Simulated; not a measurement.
# Eu2Cl4, PBE: a self-consistent calculation at fixed positions

Program: an electronic-structure code (development build), plane waves with its own PAW datasets. The cell is a known structure type with other elements put in, at an estimated volume. It was generated, and needn't be a real material.

## Input

Lengths are in Å, energies in eV and positions fractional. Keys for the starting density, mixing and convergence are left out.

```yaml
crystal:
  lattice:
    - [3.48955749, 3.48955749, 0.0]
    - [-3.48955749, 3.48955749, 0.0]
    - [0.0, 0.0, 6.97911498]
  atoms:
    - { symbol: Eu, position: [0.0, 0.0, 0.0], spin: 7.0 }
    - { symbol: Eu, position: [0.5, 0.5, 0.5], spin: 7.0 }
    - { symbol: Cl, position: [0.5, 0.0, 0.25] }
    - { symbol: Cl, position: [0.0, 0.5, 0.75] }
    - { symbol: Cl, position: [0.5, 0.0, 0.75] }
    - { symbol: Cl, position: [0.0, 0.5, 0.25] }
kpoints:
  mp_grid: { grid: [4, 4, 3], shift: [0.5, 0.5, 0.0] }
magnetization:
  spin_polarized: true
scf:
  occupations: { method: fermi_dirac }
hamiltonian:
  pseudopotentials: { kind: paw }
  xc: pbe
basis:
  ecutwfc: 420
```

## Result

- Free energy: -21865.2750 eV per cell, -3644.2125 eV per atom (its zero depends on the PAW datasets)
- Energy extrapolated to zero smearing: -21865.2740 eV per cell
- Valence electrons: 62
- k-points at the start of the run: 6
- Spin: collinear
- Total spin moment of the cell: about 14.0 μB

Electrons near each atom are the smooth valence density's integral over a sphere (radii in Å: Eu 1.40, Cl 1.28). The spheres may overlap, only waves up to 11 Å⁻¹ are summed, and the values aren't ionic charges. The spin moments are the program's own, from other spheres that don't overlap.

| Atom | Electrons | Spin moment, μB |
|---|---|---|
| Eu 1 | 14.77 | 6.88 |
| Eu 2 | 14.77 | 6.88 |
| Cl 3 | 6.26 | -0.01 |
| Cl 4 | 6.26 | -0.01 |
| Cl 5 | 6.26 | -0.01 |
| Cl 6 | 6.26 | -0.01 |

Long-wave Fourier components of the smooth valence density, as the integral over the cell of the density times exp(-iG·r), in electrons:

| h k l | d, Å | Re | Im |
|---|---|---|---|
| 0 1 1 | 4.029 | 24.0 | 0.00 |
| 0 1 -1 | 4.029 | 24.0 | 0.00 |
| 1 0 1 | 4.029 | 24.0 | 0.00 |
| 1 0 -1 | 4.029 | 24.0 | 0.00 |
| 0 0 2 | 3.490 | 4.85 | 0.00 |
| 1 1 0 | 3.490 | 4.85 | 0.00 |
| 1 -1 0 | 3.490 | 4.85 | 0.00 |
| 0 2 0 | 2.467 | 26.3 | 0.00 |
| 1 1 2 | 2.467 | 26.3 | 0.00 |
| 1 1 -2 | 2.467 | 26.3 | 0.00 |
| 1 -1 2 | 2.467 | 26.3 | 0.00 |
| 1 -1 -2 | 2.467 | 26.3 | 0.00 |
| 2 0 0 | 2.467 | 26.3 | 0.00 |
| 0 1 3 | 2.104 | 13.2 | 0.00 |

This state isn't known to be the ground state.
